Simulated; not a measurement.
# K2Sb2Mn2, PBE: a self-consistent calculation at fixed positions

Program: an electronic-structure code (development build), plane waves with its own PAW datasets. The cell matches entry 1521901 of the Crystallography Open Database, at 1.045 times its volume per atom.

## Input

Lengths are in Å, energies in eV and positions fractional. Keys for the starting density, mixing and convergence are left out.

```yaml
crystal:
  lattice:
    - [4.696809, 0.0, 0.0]
    - [0.0, 4.696809, 0.0]
    - [0.0, 0.0, 8.239963]
  atoms:
    - { symbol: K, position: [0.0, 0.5, 0.656] }
    - { symbol: K, position: [0.5, 0.0, 0.344] }
    - { symbol: Sb, position: [0.0, 0.5, 0.196] }
    - { symbol: Sb, position: [0.5, 0.0, 0.804] }
    - { symbol: Mn, position: [0.0, 0.0, 0.0] }
    - { symbol: Mn, position: [0.5, 0.5, 0.0] }
kpoints:
  mp_grid: { grid: [4, 4, 3], shift: [0.0, 0.0, 0.5] }
magnetization:
  spin_polarized: false
scf:
  occupations: { method: fermi_dirac }
  lower_state_search: "off"
hamiltonian:
  pseudopotentials: { kind: paw }
  xc: pbe
basis:
  ecutwfc: 420
```

## Result

- Free energy: -23840.1313 eV per cell, -3973.3552 eV per atom (its zero depends on the PAW datasets)
- Energy extrapolated to zero smearing: -23839.9298 eV per cell
- Valence electrons: 78
- k-points at the start of the run: 12
- Spin: not polarised

Electrons near each atom are the smooth valence density's integral over a sphere (radii in Å: K 1.40, Sb 1.40, Mn 1.40). The spheres may overlap, only waves up to 11 Å⁻¹ are summed, and the values aren't ionic charges.

| Atom | Electrons |
|---|---|
| K 1 | 7.85 |
| K 2 | 7.85 |
| Sb 3 | 13.11 |
| Sb 4 | 13.11 |
| Mn 5 | 14.03 |
| Mn 6 | 14.03 |

Long-wave Fourier components of the smooth valence density, as its integral over the cell times exp(-iG·r), in electrons:

| h k l | d, Å | Re | Im |
|---|---|---|---|
| 0 0 1 | 8.240 | 28.7 | 0.00 |
| 0 0 2 | 4.120 | 2.00 | 0.00 |
| 0 1 1 | 4.080 | 0.00 | 10.3 |
| 0 1 -1 | 4.080 | 0.00 | -10.3 |
| 1 0 1 | 4.080 | 0.00 | -10.3 |
| 1 0 -1 | 4.080 | 0.00 | 10.3 |
| 1 1 0 | 3.321 | -8.30 | 0.00 |
| 1 -1 0 | 3.321 | -8.30 | 0.00 |
| 0 1 2 | 3.097 | 0.00 | 20.9 |
| 0 1 -2 | 3.097 | 0.00 | -20.9 |
| 1 0 2 | 3.097 | 0.00 | -20.9 |
| 1 0 -2 | 3.097 | 0.00 | 20.9 |
| 1 1 1 | 3.080 | 20.9 | 0.00 |
| 1 1 -1 | 3.080 | 20.9 | 0.00 |

This state isn't known to be the ground state.
